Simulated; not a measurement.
# Cl8Th2, r2SCAN: a self-consistent calculation at fixed positions

Program: an electronic-structure code (development build), plane waves with its own PAW datasets. The cell matches entry 2311069 of the Crystallography Open Database, at 1.030 times its volume per atom.

## Input

Lengths are in Å, energies in eV and positions fractional. Keys for the starting density, mixing and convergence are left out.

```yaml
crystal:
  lattice:
    - [-4.278495, 4.278495, 3.771014]
    - [4.278495, -4.278495, 3.771014]
    - [4.278495, 4.278495, -3.771014]
  atoms:
    - { symbol: Cl, position: [0.196, 0.916, 0.28] }
    - { symbol: Cl, position: [0.666, 0.886, 0.22] }
    - { symbol: Cl, position: [0.636, 0.916, 0.72] }
    - { symbol: Cl, position: [0.666, 0.446, 0.78] }
    - { symbol: Cl, position: [0.554, 0.334, 0.22] }
    - { symbol: Cl, position: [0.084, 0.804, 0.72] }
    - { symbol: Cl, position: [0.114, 0.334, 0.78] }
    - { symbol: Cl, position: [0.084, 0.364, 0.28] }
    - { symbol: Th, position: [0.0, 0.0, 0.0] }
    - { symbol: Th, position: [0.75, 0.25, 0.5] }
kpoints:
  mp_grid: { grid: [3, 3, 3], shift: [0.5, 0.5, 0.5] }
magnetization:
  spin_polarized: false
scf:
  occupations: { method: fermi_dirac }
  lower_state_search: "off"
hamiltonian:
  pseudopotentials: { kind: paw }
  xc: r2scan
basis:
  ecutwfc: 500
```

## Result

- Free energy: -35179.9425 eV per cell, -3517.9943 eV per atom (its zero depends on the PAW datasets)
- Energy extrapolated to zero smearing: -35179.9425 eV per cell
- Valence electrons: 80
- k-points at the start of the run: 6
- Spin: not polarised

Electrons near each atom are the smooth valence density's integral over a sphere (radii in Å: Cl 1.28, Th 1.40). The spheres may overlap, only waves up to 11 Å⁻¹ are summed, and the values aren't ionic charges.

| Atom | Electrons |
|---|---|
| Cl 1 | 6.34 |
| Cl 2 | 6.34 |
| Cl 3 | 6.34 |
| Cl 4 | 6.34 |
| Cl 5 | 6.34 |
| Cl 6 | 6.34 |
| Cl 7 | 6.34 |
| Cl 8 | 6.34 |
| Th 9 | 8.71 |
| Th 10 | 8.71 |

Long-wave Fourier components of the smooth valence density, as its integral over the cell times exp(-iG·r), in electrons:

| h k l | d, Å | Re | Im |
|---|---|---|---|
| 0 1 0 | 5.658 | 9.43 | -9.43 |
| 0 1 -1 | 5.658 | 9.43 | 9.43 |
| 1 0 0 | 5.658 | 9.43 | 9.43 |
| 1 0 -1 | 5.658 | 9.43 | -9.43 |
| 1 -1 1 | 4.279 | 14.0 | 0.00 |
| 1 -1 -1 | 4.279 | 14.0 | 0.00 |
| 0 1 1 | 3.413 | -0.07 | -0.07 |
| 0 1 -2 | 3.413 | -0.07 | 0.07 |
| 1 0 1 | 3.413 | -0.07 | 0.07 |
| 1 0 -2 | 3.413 | -0.07 | -0.07 |
| 1 -2 0 | 3.413 | -0.07 | 0.07 |
| 1 -2 1 | 3.413 | -0.07 | -0.07 |
| 2 -1 0 | 3.413 | -0.07 | 0.07 |
| 2 -1 -1 | 3.413 | -0.07 | -0.07 |

This state isn't known to be the ground state.
